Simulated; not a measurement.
# NdAu2, PBE: a self-consistent calculation at fixed positions

Program: an electronic-structure code (development build), plane waves with its own PAW datasets. The cell is a known structure type with other elements put in, then strained and with its atoms displaced. It was generated, and needn't be a real material.

## Input

Lengths are in Å, energies in eV and positions fractional. Keys for the starting density, mixing and convergence are left out.

```yaml
crystal:
  lattice:
    - [4.813903, 0.077979, -0.00864]
    - [-2.33942, 4.027288, -0.01047]
    - [-0.012737, -0.025177, 7.017585]
  atoms:
    - { symbol: Nd, position: [0.991191, 0.000401, 0.058211] }
    - { symbol: Au, position: [0.283259, 0.731527, 0.492236] }
    - { symbol: Au, position: [0.696016, 0.372912, 0.473177] }
kpoints:
  mp_grid: { grid: [4, 5, 3], shift: [0.0, 0.0, 0.5] }
magnetization:
  spin_polarized: false
scf:
  occupations: { method: fermi_dirac }
  lower_state_search: "off"
hamiltonian:
  pseudopotentials: { kind: paw }
  xc: pbe
basis:
  ecutwfc: 420
```

## Result

- Free energy: -33625.9898 eV per cell, -11208.6633 eV per atom (its zero depends on the PAW datasets)
- Energy extrapolated to zero smearing: -33625.5728 eV per cell
- Valence electrons: 52
- k-points at the start of the run: 31
- Spin: not polarised

Electrons near each atom are the smooth valence density's integral over a sphere (radii in Å: Nd 1.40, Au 1.40). The spheres may overlap, only waves up to 11 Å⁻¹ are summed, and the values aren't ionic charges.

| Atom | Electrons |
|---|---|
| Nd 1 | 11.35 |
| Au 2 | 17.79 |
| Au 3 | 17.79 |

Long-wave Fourier components of the smooth valence density, as its integral over the cell times exp(-iG·r), in electrons:

| h k l | d, Å | Re | Im |
|---|---|---|---|
| 0 0 1 | 7.017 | -23.6 | -7.97 |
| 1 0 0 | 4.202 | 0.98 | -0.03 |
| 1 -1 0 | 4.083 | -11.5 | -7.89 |
| 0 1 0 | 4.065 | -3.07 | 3.99 |
| 1 0 -1 | 3.616 | 12.9 | 3.01 |
| 1 0 1 | 3.594 | 16.2 | -0.90 |
| 1 -1 1 | 3.530 | 24.0 | 6.75 |
| 0 1 -1 | 3.528 | 18.8 | -2.66 |
| 1 -1 -1 | 3.528 | 27.3 | 9.08 |
| 0 0 2 | 3.509 | 31.4 | 0.40 |
| 0 1 1 | 3.506 | 16.9 | -4.93 |
| 1 0 -2 | 2.702 | 1.03 | 4.66 |
| 1 0 2 | 2.684 | -3.09 | -5.90 |
| 0 1 -2 | 2.665 | -5.13 | 9.62 |

This state isn't known to be the ground state.
